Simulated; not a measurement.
# Na2O8P2Ni2, r2SCAN: a self-consistent calculation at fixed positions

Program: an electronic-structure code (development build), plane waves with its own PAW datasets. The cell is a known structure type with other elements put in, then strained and with its atoms displaced. It was generated, and needn't be a real material.

## Input

Lengths are in Å, energies in eV and positions fractional. Keys for the starting density, mixing and convergence are left out.

```yaml
crystal:
  lattice:
    - [2.895817, 4.035337, 0.057924]
    - [2.718675, -3.918553, -0.052283]
    - [-0.006447, -0.083044, -6.70767]
  atoms:
    - { symbol: Na, position: [0.659038, 0.328885, 0.770873] }
    - { symbol: Na, position: [0.318056, 0.679537, 0.233681] }
    - { symbol: O, position: [0.265812, 0.768228, 0.962448] }
    - { symbol: O, position: [0.772372, 0.251351, 0.468063] }
    - { symbol: O, position: [0.779074, 0.24128, 0.032696] }
    - { symbol: O, position: [0.2504, 0.731272, 0.548138] }
    - { symbol: P, position: [0.371858, 0.661447, 0.737386] }
    - { symbol: P, position: [0.66978, 0.357302, 0.240503] }
    - { symbol: O, position: [0.69392, 0.760303, 0.746859] }
    - { symbol: O, position: [0.3002, 0.260967, 0.243216] }
    - { symbol: O, position: [0.769093, 0.711453, 0.248258] }
    - { symbol: O, position: [0.245531, 0.298229, 0.759263] }
    - { symbol: Ni, position: [0.989349, 0.017323, 0.988678] }
    - { symbol: Ni, position: [0.982591, 0.9987, 0.505602] }
kpoints:
  mp_grid: { grid: [4, 4, 3], shift: [0.5, 0.0, 0.5] }
magnetization:
  spin_polarized: false
scf:
  occupations: { method: fermi_dirac }
  lower_state_search: "off"
hamiltonian:
  pseudopotentials: { kind: paw }
  xc: r2scan
basis:
  ecutwfc: 500
```

## Result

- Free energy: -20735.3156 eV per cell, -1481.0940 eV per atom (its zero depends on the PAW datasets)
- Energy extrapolated to zero smearing: -20735.1703 eV per cell
- Valence electrons: 112
- k-points at the start of the run: 24
- Spin: not polarised

Electrons near each atom are the smooth valence density's integral over a sphere (radii in Å: Na 1.40, O 0.95, P 1.39, Ni 1.38). The spheres may overlap, only waves up to 11 Å⁻¹ are summed, and the values aren't ionic charges.

| Atom | Electrons |
|---|---|
| Na 1 | 9.22 |
| Na 2 | 9.17 |
| O 3 | 5.75 |
| O 4 | 5.76 |
| O 5 | 5.87 |
| O 6 | 5.98 |
| P 7 | 9.00 |
| P 8 | 7.27 |
| O 9 | 5.96 |
| O 10 | 5.70 |
| O 11 | 5.82 |
| O 12 | 5.83 |
| Ni 13 | 17.69 |
| Ni 14 | 17.40 |

Long-wave Fourier components of the smooth valence density, as its integral over the cell times exp(-iG·r), in electrons:

| h k l | d, Å | Re | Im |
|---|---|---|---|
| 0 0 1 | 6.706 | 2.45 | 2.50 |
| 1 0 0 | 4.679 | 18.8 | 2.26 |
| 0 1 0 | 4.493 | 18.1 | -1.11 |
| 1 -1 0 | 3.973 | 18.8 | 6.57 |
| 1 0 -1 | 3.867 | 2.88 | -0.02 |
| 1 0 1 | 3.808 | -5.00 | -1.84 |
| 0 1 1 | 3.757 | 4.73 | -0.83 |
| 0 1 -1 | 3.709 | -3.89 | -4.23 |
| 1 -1 -1 | 3.458 | -2.05 | -1.65 |
| 1 -1 1 | 3.380 | 0.75 | 2.38 |
| 0 0 2 | 3.353 | 8.90 | 0.15 |
| 1 1 0 | 2.805 | 41.7 | 0.54 |
| 1 0 -2 | 2.747 | 38.8 | 2.36 |
| 0 1 2 | 2.705 | 38.6 | -1.12 |

This state isn't known to be the ground state.
